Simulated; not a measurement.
# Cd2Ba4S8Ca, r2SCAN: a self-consistent calculation at fixed positions

Program: an electronic-structure code (development build), plane waves with its own PAW datasets. The cell is a crystal's, with a point defect. It was generated, and needn't be a real material.

## Input

Lengths are in Å, energies in eV and positions fractional. Keys for the starting density, mixing and convergence are left out.

```yaml
crystal:
  lattice:
    - [-0.258767, 5.790536, 5.736223]
    - [5.539236, -0.160137, 5.637593]
    - [5.747836, 5.900506, -0.368737]
  atoms:
    - { symbol: Cd, position: [0.130971, 0.108676, 0.134866] }
    - { symbol: Cd, position: [0.885698, 0.85811, 0.871841] }
    - { symbol: Ba, position: [0.511259, 0.499642, 0.49235] }
    - { symbol: Ba, position: [0.012366, 0.493139, 0.493092] }
    - { symbol: Ba, position: [0.510424, 0.484382, 0.998764] }
    - { symbol: Ba, position: [0.503147, 0.987712, 0.503734] }
    - { symbol: S, position: [0.261415, 0.257257, 0.26283] }
    - { symbol: S, position: [0.285687, 0.741014, 0.738125] }
    - { symbol: S, position: [0.273041, 0.247096, 0.71272] }
    - { symbol: S, position: [0.743134, 0.254616, 0.745732] }
    - { symbol: S, position: [0.71643, 0.269664, 0.259854] }
    - { symbol: S, position: [0.747777, 0.758459, 0.728524] }
    - { symbol: S, position: [0.251371, 0.730151, 0.254078] }
    - { symbol: S, position: [0.746463, 0.735452, 0.272815] }
    - { symbol: Ca, position: [0.507354, 0.967126, 0.071303] }
kpoints:
  mp_grid: { grid: [3, 3, 3], shift: [0.5, 0.0, 0.5] }
magnetization:
  spin_polarized: false
scf:
  occupations: { method: fermi_dirac }
  lower_state_search: "off"
hamiltonian:
  pseudopotentials: { kind: paw }
  xc: r2scan
basis:
  ecutwfc: 500
```

## Result

- Free energy: -49478.0576 eV per cell, -3298.5372 eV per atom (its zero depends on the PAW datasets)
- Energy extrapolated to zero smearing: -49477.8592 eV per cell
- Valence electrons: 138
- k-points at the start of the run: 14
- Spin: not polarised

Electrons near each atom are the smooth valence density's integral over a sphere (radii in Å: Cd 1.40, Ba 1.40, S 1.32, Ca 1.40). The spheres may overlap, only waves up to 11 Å⁻¹ are summed, and the values aren't ionic charges.

| Atom | Electrons |
|---|---|
| Cd 1 | 18.62 |
| Cd 2 | 18.66 |
| Ba 3 | 7.59 |
| Ba 4 | 7.54 |
| Ba 5 | 7.55 |
| Ba 6 | 7.61 |
| S 7 | 5.47 |
| S 8 | 5.33 |
| S 9 | 5.33 |
| S 10 | 5.36 |
| S 11 | 5.34 |
| S 12 | 5.40 |
| S 13 | 5.42 |
| S 14 | 5.46 |
| Ca 15 | 8.58 |

Long-wave Fourier components of the smooth valence density, as its integral over the cell times exp(-iG·r), in electrons:

| h k l | d, Å | Re | Im |
|---|---|---|---|
| 0 0 1 | 7.023 | 12.6 | -4.80 |
| 1 0 0 | 6.855 | -1.96 | -0.27 |
| 0 1 0 | 6.692 | 16.2 | 3.85 |
| 1 1 1 | 6.455 | -15.9 | 2.30 |
| 1 0 1 | 5.921 | -8.16 | 3.83 |
| 1 1 0 | 5.852 | -7.57 | -0.59 |
| 0 1 1 | 5.759 | 6.31 | -0.26 |
| 1 0 -1 | 4.281 | 26.2 | -2.72 |
| 0 1 -1 | 4.262 | 37.4 | 5.60 |
| 1 -1 0 | 4.152 | 24.9 | -4.04 |
| 1 1 2 | 4.105 | -37.0 | 4.63 |
| 2 1 1 | 4.069 | -25.3 | -3.82 |
| 1 2 1 | 3.949 | -37.5 | -4.25 |
| 1 1 -1 | 3.653 | 27.1 | -1.57 |

This state isn't known to be the ground state.
